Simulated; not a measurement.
# O7B4Li4, a composed functional: a self-consistent calculation at fixed positions

Program: an electronic-structure code (development build), plane waves with its own PAW datasets. The cell is a crystal's, with a point defect. It was generated, and needn't be a real material.

## Input

Lengths are in Å, energies in eV and positions fractional. Keys for the starting density, mixing and convergence are left out.

```yaml
crystal:
  lattice:
    - [5.750939, 0.049704, 0.076873]
    - [0.037018, 4.371973, 0.072614]
    - [-2.619986, 0.074207, 5.800025]
  atoms:
    - { symbol: O, position: [0.102596, 0.352469, 0.26349] }
    - { symbol: O, position: [0.91546, 0.875776, 0.257674] }
    - { symbol: O, position: [0.917181, 0.634962, 0.74001] }
    - { symbol: O, position: [0.079477, 0.147651, 0.751916] }
    - { symbol: B, position: [0.117959, 0.663641, 0.255174] }
    - { symbol: B, position: [0.874712, 0.171626, 0.22637] }
    - { symbol: B, position: [0.882722, 0.319641, 0.725358] }
    - { symbol: B, position: [0.125143, 0.825072, 0.780167] }
    - { symbol: O, position: [0.342464, 0.770464, 0.323999] }
    - { symbol: O, position: [0.649148, 0.276968, 0.189965] }
    - { symbol: O, position: [0.354448, 0.72354, 0.826609] }
    - { symbol: Li, position: [0.436805, 0.219806, 0.339977] }
    - { symbol: Li, position: [0.577554, 0.715444, 0.162923] }
    - { symbol: Li, position: [0.561941, 0.778995, 0.662169] }
    - { symbol: Li, position: [0.421502, 0.296464, 0.847807] }
kpoints:
  mp_grid: { grid: [4, 4, 3], shift: [0.0, 0.0, 0.0] }
magnetization:
  spin_polarized: false
scf:
  occupations: { method: fermi_dirac, width: 0.0586 }
  lower_state_search: "off"
hamiltonian:
  pseudopotentials: { kind: paw }
  xc: { exchange: r2scan, correlation: pbesol }
basis:
  ecutwfc: 500
```

## Result

- Free energy: -5455.5466 eV per cell, -363.7031 eV per atom (its zero depends on the PAW datasets)
- Energy extrapolated to zero smearing: -5455.5466 eV per cell
- Valence electrons: 66
- k-points at the start of the run: 26
- Spin: not polarised

Electrons near each atom are the smooth valence density's integral over a sphere (radii in Å: O 0.95, B 1.15, Li 1.40). The spheres may overlap, only waves up to 11 Å⁻¹ are summed, and the values aren't ionic charges.

| Atom | Electrons |
|---|---|
| O 1 | 6.05 |
| O 2 | 6.11 |
| O 3 | 6.06 |
| O 4 | 6.14 |
| B 5 | 5.38 |
| B 6 | 5.60 |
| B 7 | 4.57 |
| B 8 | 5.32 |
| O 9 | 6.01 |
| O 10 | 6.02 |
| O 11 | 6.01 |
| Li 12 | 3.68 |
| Li 13 | 3.61 |
| Li 14 | 3.34 |
| Li 15 | 3.41 |

Long-wave Fourier components of the smooth valence density, as its integral over the cell times exp(-iG·r), in electrons:

| h k l | d, Å | Re | Im |
|---|---|---|---|
| 0 0 1 | 5.832 | 1.47 | -5.31 |
| 1 0 0 | 5.271 | 6.20 | -4.78 |
| 1 0 -1 | 5.039 | -5.54 | -1.97 |
| 0 1 0 | 4.370 | -1.20 | 4.25 |
| 0 1 1 | 3.554 | -5.89 | -3.09 |
| 0 1 -1 | 3.443 | 3.24 | -0.28 |
| 1 1 0 | 3.413 | 5.63 | -3.09 |
| 1 -1 0 | 3.317 | -3.01 | 3.35 |
| 1 0 1 | 3.308 | 1.15 | 4.05 |
| 1 -1 -1 | 3.303 | -2.22 | -3.35 |
| 1 1 -1 | 3.300 | -5.49 | 4.65 |
| 1 0 -2 | 3.138 | -24.5 | 3.92 |
| 0 0 2 | 2.916 | -33.9 | 4.84 |
| 2 0 -1 | 2.871 | 4.12 | -4.39 |

This state isn't known to be the ground state.
